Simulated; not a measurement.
# MnFe2, PBE: a self-consistent calculation at fixed positions

Program: an electronic-structure code (development build), plane waves with its own PAW datasets. The cell is a known structure type with other elements put in, at an estimated volume, with no exact symmetry. It was generated, and needn't be a real material.

## Input

Lengths are in Å, energies in eV and positions fractional. Keys for the starting density, mixing and convergence are left out.

```yaml
crystal:
  lattice:
    - [2.4730118, 0.01894637, 0.017595]
    - [-1.24406244, 2.26763866, -0.07505922]
    - [0.06622566, -0.02345903, 6.2175491]
  atoms:
    - { symbol: Mn, position: [0.997208747, 0.012518167, 0.0130207], spin: 4.06, spin_axis: [0.47941, -0.13935, 0.86646] }
    - { symbol: Fe, position: [0.319007601, 0.658154029, 0.336398428], spin: 3.61, spin_axis: [0.12537, -0.38806, 0.91307] }
    - { symbol: Fe, position: [0.683400333, 0.336896889, 0.677553742], spin: 3.61, spin_axis: [0.03587, -0.75832, 0.6509] }
kpoints:
  mp_grid: { grid: [8, 8, 3], shift: [0.5, 0.5, 0.0] }
magnetization:
  noncollinear: true
  spin_orbit: false
scf:
  occupations: { method: fermi_dirac, width: 0.0673 }
hamiltonian:
  pseudopotentials: { kind: paw }
  xc: pbe
basis:
  ecutwfc: 420
```

## Result

The moments were held by a constraint that the input above leaves out: spin_locking {"lock_directions": true}.

- Free energy: -12859.3377 eV per cell, -4286.4459 eV per atom (its zero depends on the PAW datasets)
- Energy extrapolated to zero smearing: -12859.3006 eV per cell
- Valence electrons: 47
- k-points at the start of the run: 192
- Spin: spinor wavefunctions
- Total spin moment of the cell: about (0.3, -2.2, 2.9) μB

Electrons near each atom are the smooth valence density's integral over a sphere (radii in Å: Mn 1.40, Fe 1.40). The spheres may overlap, only waves up to 11 Å⁻¹ are summed, and the values aren't ionic charges. The spin moments are the program's own, under a smooth weight round each atom that overlaps its neighbours', so an atom can show some of a neighbour's spin and they needn't add up to the total.

| Atom | Electrons | Spin moment (x, y, z), μB |
|---|---|---|
| Mn 1 | 14.96 | 0.00, -0.01, 0.01 |
| Fe 2 | 16.00 | 0.21, -0.67, 1.56 |
| Fe 3 | 15.94 | 0.07, -1.47, 1.27 |

Long-wave Fourier components of the smooth valence density, as its integral over the cell times exp(-iG·r), in electrons:

| h k l | d, Å | Re | Im |
|---|---|---|---|
| 0 0 1 | 6.214 | -0.42 | -0.50 |
| 0 0 2 | 3.107 | -2.11 | -0.63 |
| 0 1 0 | 2.277 | -1.61 | -0.82 |
| 1 0 0 | 2.177 | 0.61 | 0.20 |
| 1 -1 0 | 2.169 | -1.91 | 1.01 |
| 0 1 -1 | 2.161 | -0.74 | -0.49 |
| 0 1 1 | 2.115 | 25.3 | -1.75 |
| 0 0 3 | 2.071 | 24.5 | -4.12 |
| 1 -1 1 | 2.068 | 24.8 | -1.04 |
| 1 0 -1 | 2.055 | 24.6 | 1.37 |
| 1 0 1 | 2.055 | -2.69 | 0.04 |
| 1 -1 -1 | 2.028 | -0.54 | 1.17 |
| 0 1 -2 | 1.866 | 22.3 | 2.18 |
| 0 1 2 | 1.808 | 0.12 | -1.13 |
